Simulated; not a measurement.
# TlGa, a composed functional: a self-consistent calculation at fixed positions

Program: an electronic-structure code (development build), plane waves with its own PAW datasets. The cell is a known structure type with other elements put in, then strained and with its atoms displaced. It was generated, and needn't be a real material.

## Input

Lengths are in Å, energies in eV and positions fractional. Keys for the starting density, mixing and convergence are left out.

```yaml
crystal:
  lattice:
    - [3.470084, 0.010679, 0.026281]
    - [0.010679, 3.53932, -0.016063]
    - [0.026281, -0.016063, 3.487898]
  atoms:
    - { symbol: Tl, position: [0.130837, 0.045014, 0.041946] }
    - { symbol: Ga, position: [0.504467, 0.488639, 0.533722] }
kpoints:
  mp_grid: { grid: [5, 5, 5], shift: [0.0, 0.5, 0.0] }
magnetization:
  spin_polarized: false
scf:
  occupations: { method: fermi_dirac }
  lower_state_search: "off"
hamiltonian:
  pseudopotentials: { kind: paw }
  xc: { exchange: r2scan, correlation: pbesol }
basis:
  ecutwfc: 500
```

## Result

- Free energy: -15267.5092 eV per cell, -7633.7546 eV per atom (its zero depends on the PAW datasets)
- Energy extrapolated to zero smearing: -15267.4949 eV per cell
- Valence electrons: 26
- k-points at the start of the run: 63
- Spin: not polarised

Electrons near each atom are the smooth valence density's integral over a sphere (radii in Å: Tl 1.40, Ga 1.40). The spheres may overlap, only waves up to 11 Å⁻¹ are summed, and the values aren't ionic charges.

| Atom | Electrons |
|---|---|
| Tl 1 | 11.41 |
| Ga 2 | 11.94 |

Long-wave Fourier components of the smooth valence density, as its integral over the cell times exp(-iG·r), in electrons:

| h k l | d, Å | Re | Im |
|---|---|---|---|
| 0 1 0 | 3.539 | -2.04 | -2.96 |
| 0 0 1 | 3.487 | -1.84 | -0.03 |
| 1 0 0 | 3.470 | -4.33 | -5.55 |
| 0 1 -1 | 2.496 | 13.3 | 2.16 |
| 1 1 0 | 2.485 | 10.5 | -4.54 |
| 1 0 1 | 2.479 | 10.4 | -6.74 |
| 0 1 1 | 2.473 | 12.6 | -3.96 |
| 1 -1 0 | 2.470 | 12.7 | -3.59 |
| 1 0 -1 | 2.441 | 12.4 | -1.37 |
| 1 -1 1 | 2.032 | -3.96 | -0.68 |
| 1 1 1 | 2.028 | -6.11 | -2.66 |
| 1 1 -1 | 2.020 | -4.17 | -4.65 |
| 1 -1 -1 | 2.000 | -3.22 | -1.82 |
| 0 2 0 | 1.770 | 8.69 | -0.69 |

This state isn't known to be the ground state.
